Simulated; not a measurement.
# Co5Y, r2SCAN +U: a self-consistent calculation at fixed positions

Program: an electronic-structure code (development build), plane waves with its own PAW datasets. The cell is strained, with displaced atoms. It was generated, and needn't be a real material.

## Input

Lengths are in Å, energies in eV and positions fractional. Keys for the starting density, mixing and convergence are left out.

```yaml
crystal:
  lattice:
    - [4.978643, 0.020011, 0.050263]
    - [-2.471992, 4.340538, 0.015599]
    - [0.04073, 0.038111, 4.033328]
  atoms:
    - { symbol: Co, position: [0.345124, 0.707263, 0.971659] }
    - { symbol: Co, position: [0.741964, 0.364312, 0.987619] }
    - { symbol: Co, position: [0.497017, 0.97315, 0.498534] }
    - { symbol: Co, position: [0.507184, 0.468669, 0.494257] }
    - { symbol: Co, position: [0.056597, 0.567765, 0.497691] }
    - { symbol: "Y", position: [0.007089, 0.998396, 0.054442] }
kpoints:
  mp_grid: { grid: [4, 4, 5], shift: [0.5, 0.5, 0.5] }
magnetization:
  spin_polarized: false
scf:
  occupations: { method: fermi_dirac, width: 0.0105 }
  lower_state_search: "off"
hamiltonian:
  pseudopotentials: { kind: paw }
  xc: r2scan
  hubbard:
    projectors: all-electron-ortho-atomic
    sites: [{ species: "Y", l: d, u_eff: 1.15 }]
basis:
  ecutwfc: 500
```

## Result

- Free energy: -29513.5826 eV per cell, -4918.9304 eV per atom (its zero depends on the PAW datasets)
- Energy extrapolated to zero smearing: -29513.5792 eV per cell
- Valence electrons: 96
- k-points at the start of the run: 40
- Spin: not polarised

Electrons near each atom are the smooth valence density's integral over a sphere (radii in Å: Co 1.39, Y 1.40). The spheres may overlap, only waves up to 11 Å⁻¹ are summed, and the values aren't ionic charges.

| Atom | Electrons |
|---|---|
| Co 1 | 16.96 |
| Co 2 | 16.77 |
| Co 3 | 17.03 |
| Co 4 | 16.70 |
| Co 5 | 17.04 |
| Y 6 | 8.87 |

Eigenvalues of the Hubbard occupation matrices (for one spin):

- Y 6 4d: 0.17 0.21 0.23 0.24 0.25

Long-wave Fourier components of the smooth valence density, as its integral over the cell times exp(-iG·r), in electrons:

| h k l | d, Å | Re | Im |
|---|---|---|---|
| 0 1 0 | 4.350 | -19.4 | 8.80 |
| 1 0 0 | 4.335 | -17.1 | -2.51 |
| 1 -1 0 | 4.306 | -27.4 | -1.78 |
| 0 0 1 | 4.032 | -7.91 | 0.43 |
| 1 0 1 | 2.993 | 11.4 | 3.50 |
| 0 1 1 | 2.985 | 3.33 | -4.81 |
| 1 -1 1 | 2.955 | -0.69 | -1.56 |
| 1 -1 -1 | 2.931 | 1.73 | 6.43 |
| 0 1 -1 | 2.930 | 5.99 | 0.14 |
| 1 0 -1 | 2.914 | 9.69 | 8.67 |
| 1 1 0 | 2.514 | 15.8 | -3.29 |
| 1 -2 0 | 2.497 | 14.4 | 17.3 |
| 2 -1 0 | 2.489 | 12.9 | -1.92 |
| 0 2 0 | 2.175 | 18.9 | 4.62 |

This state isn't known to be the ground state.
